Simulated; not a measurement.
# Ta2O5, r2SCAN with spin-orbit coupling: a self-consistent calculation at fixed positions

Program: an electronic-structure code (development build), plane waves with its own PAW datasets. The cell is strained, with displaced atoms. It was generated, and needn't be a real material.

## Input

Lengths are in Å, energies in eV and positions fractional. Keys for the starting density, mixing and convergence are left out.

```yaml
crystal:
  lattice:
    - [2.61186249, 2.37233197, -0.0835337]
    - [2.60341377, -2.36293735, -0.0277899]
    - [1.94321654, 0.06925016, -5.53943651]
  atoms:
    - { symbol: Ta, position: [0.20508895, 0.24369549, 0.7056529] }
    - { symbol: Ta, position: [0.78696034, 0.79942742, 0.27128753] }
    - { symbol: O, position: [0.35370726, 0.04269224, 0.06736316] }
    - { symbol: O, position: [0.97613358, 0.66918972, 0.90949046] }
    - { symbol: O, position: [0.76349365, 0.42708027, 0.65599897] }
    - { symbol: O, position: [0.60625503, 0.21292536, 0.32354174] }
    - { symbol: O, position: [0.1911908, 0.78542771, 0.49628389] }
kpoints:
  mp_grid: { grid: [5, 5, 4], shift: [0.5, 0.0, 0.5] }
magnetization:
  noncollinear: true
  spin_orbit: true
scf:
  occupations: { method: fermi_dirac, width: 0.027 }
hamiltonian:
  pseudopotentials: { kind: paw_fr }
  xc: r2scan
basis:
  ecutwfc: 500
```

## Result

- Free energy: -22683.7262 eV per cell, -3240.5323 eV per atom (its zero depends on the PAW datasets)
- Energy extrapolated to zero smearing: -22683.7262 eV per cell
- Valence electrons: 56
- k-points at the start of the run: 50
- Spin: spinor wavefunctions, with every site's spin moment under 0.01 μB

Electrons near each atom are the smooth valence density's integral over a sphere (radii in Å: Ta 1.40, O 0.95). The spheres may overlap, only waves up to 11 Å⁻¹ are summed, and the values aren't ionic charges.

| Atom | Electrons |
|---|---|
| Ta 1 | 12.08 |
| Ta 2 | 12.41 |
| O 3 | 5.74 |
| O 4 | 5.77 |
| O 5 | 6.07 |
| O 6 | 6.19 |
| O 7 | 5.94 |

Long-wave Fourier components of the smooth valence density, as its integral over the cell times exp(-iG·r), in electrons:

| h k l | d, Å | Re | Im |
|---|---|---|---|
| 0 0 1 | 5.496 | -5.31 | -0.07 |
| 0 1 0 | 3.408 | 2.68 | 0.58 |
| 1 0 0 | 3.392 | 3.90 | 0.22 |
| 1 0 1 | 3.296 | 10.2 | 6.17 |
| 0 1 1 | 3.246 | 10.9 | -7.53 |
| 0 0 2 | 2.748 | -5.78 | -1.18 |
| 0 1 -1 | 2.639 | -3.81 | 9.91 |
| 1 0 -1 | 2.599 | -7.08 | -7.93 |
| 1 1 1 | 2.595 | -0.65 | -0.29 |
| 1 0 2 | 2.474 | -4.14 | -7.10 |
| 1 1 0 | 2.442 | -7.37 | 2.20 |
| 0 1 2 | 2.426 | -4.94 | 7.02 |
| 1 -1 0 | 2.367 | -1.46 | -13.1 |
| 1 1 2 | 2.262 | -4.73 | 0.06 |

This state isn't known to be the ground state.
